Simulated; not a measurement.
# Ge4Ce4Al2, revPBE: a self-consistent calculation at fixed positions

Program: an electronic-structure code (development build), plane waves with its own PAW datasets. The cell is a known structure type with other elements put in, then strained and with its atoms displaced. It was generated, and needn't be a real material.

## Input

Lengths are in Å, energies in eV and positions fractional. Keys for the starting density, mixing and convergence are left out.

```yaml
crystal:
  lattice:
    - [7.429785, 0.055254, 0.004154]
    - [0.055254, 7.415074, -0.047371]
    - [0.002448, -0.02792, 4.395479]
  atoms:
    - { symbol: Ge, position: [0.392677, 0.86964, 0.021561] }
    - { symbol: Ge, position: [0.123986, 0.37644, 0.009036] }
    - { symbol: Ge, position: [0.612493, 0.123178, 0.970564] }
    - { symbol: Ge, position: [0.898921, 0.630402, 0.986203] }
    - { symbol: Ce, position: [0.162949, 0.66546, 0.499461] }
    - { symbol: Ce, position: [0.326767, 0.168601, 0.474448] }
    - { symbol: Ce, position: [0.817721, 0.308285, 0.484564] }
    - { symbol: Ce, position: [0.654021, 0.811236, 0.526768] }
    - { symbol: Al, position: [0.990394, 0.011635, 0.020593] }
    - { symbol: Al, position: [0.500204, 0.518399, 0.986848] }
kpoints:
  mp_grid: { grid: [3, 3, 4], shift: [0.5, 0.5, 0.0] }
magnetization:
  spin_polarized: false
scf:
  occupations: { method: fermi_dirac }
  lower_state_search: "off"
hamiltonian:
  pseudopotentials: { kind: paw }
  xc: revpbe
basis:
  ecutwfc: 420
```

## Result

- Free energy: -44611.4648 eV per cell, -4461.1465 eV per atom (its zero depends on the PAW datasets)
- Energy extrapolated to zero smearing: -44611.0398 eV per cell
- Valence electrons: 110
- k-points at the start of the run: 19
- Spin: not polarised

Electrons near each atom are the smooth valence density's integral over a sphere (radii in Å: Ge 1.40, Ce 1.40, Al 1.40). The spheres may overlap, only waves up to 11 Å⁻¹ are summed, and the values aren't ionic charges.

| Atom | Electrons |
|---|---|
| Ge 1 | 13.09 |
| Ge 2 | 13.04 |
| Ge 3 | 13.07 |
| Ge 4 | 13.04 |
| Ce 5 | 9.36 |
| Ce 6 | 9.36 |
| Ce 7 | 9.33 |
| Ce 8 | 9.36 |
| Al 9 | 1.80 |
| Al 10 | 1.85 |

Long-wave Fourier components of the smooth valence density, as its integral over the cell times exp(-iG·r), in electrons:

| h k l | d, Å | Re | Im |
|---|---|---|---|
| 1 0 0 | 7.429 | -1.33 | -1.01 |
| 0 1 0 | 7.414 | 0.03 | 0.74 |
| 1 1 0 | 5.287 | -29.5 | 1.37 |
| 1 -1 0 | 5.209 | -29.9 | 1.82 |
| 0 0 1 | 4.395 | 19.2 | 0.15 |
| 0 1 -1 | 3.802 | 1.06 | 0.72 |
| 1 0 1 | 3.785 | -4.03 | -1.56 |
| 1 0 -1 | 3.781 | 4.90 | -0.18 |
| 0 1 1 | 3.760 | -1.20 | 0.96 |
| 2 0 0 | 3.715 | -3.16 | -2.08 |
| 0 2 0 | 3.707 | -14.3 | -2.70 |
| 1 1 -1 | 3.394 | -12.7 | 2.90 |
| 1 -1 1 | 3.376 | -14.8 | 0.76 |
| 1 1 1 | 3.366 | -20.0 | 1.28 |

This state isn't known to be the ground state.
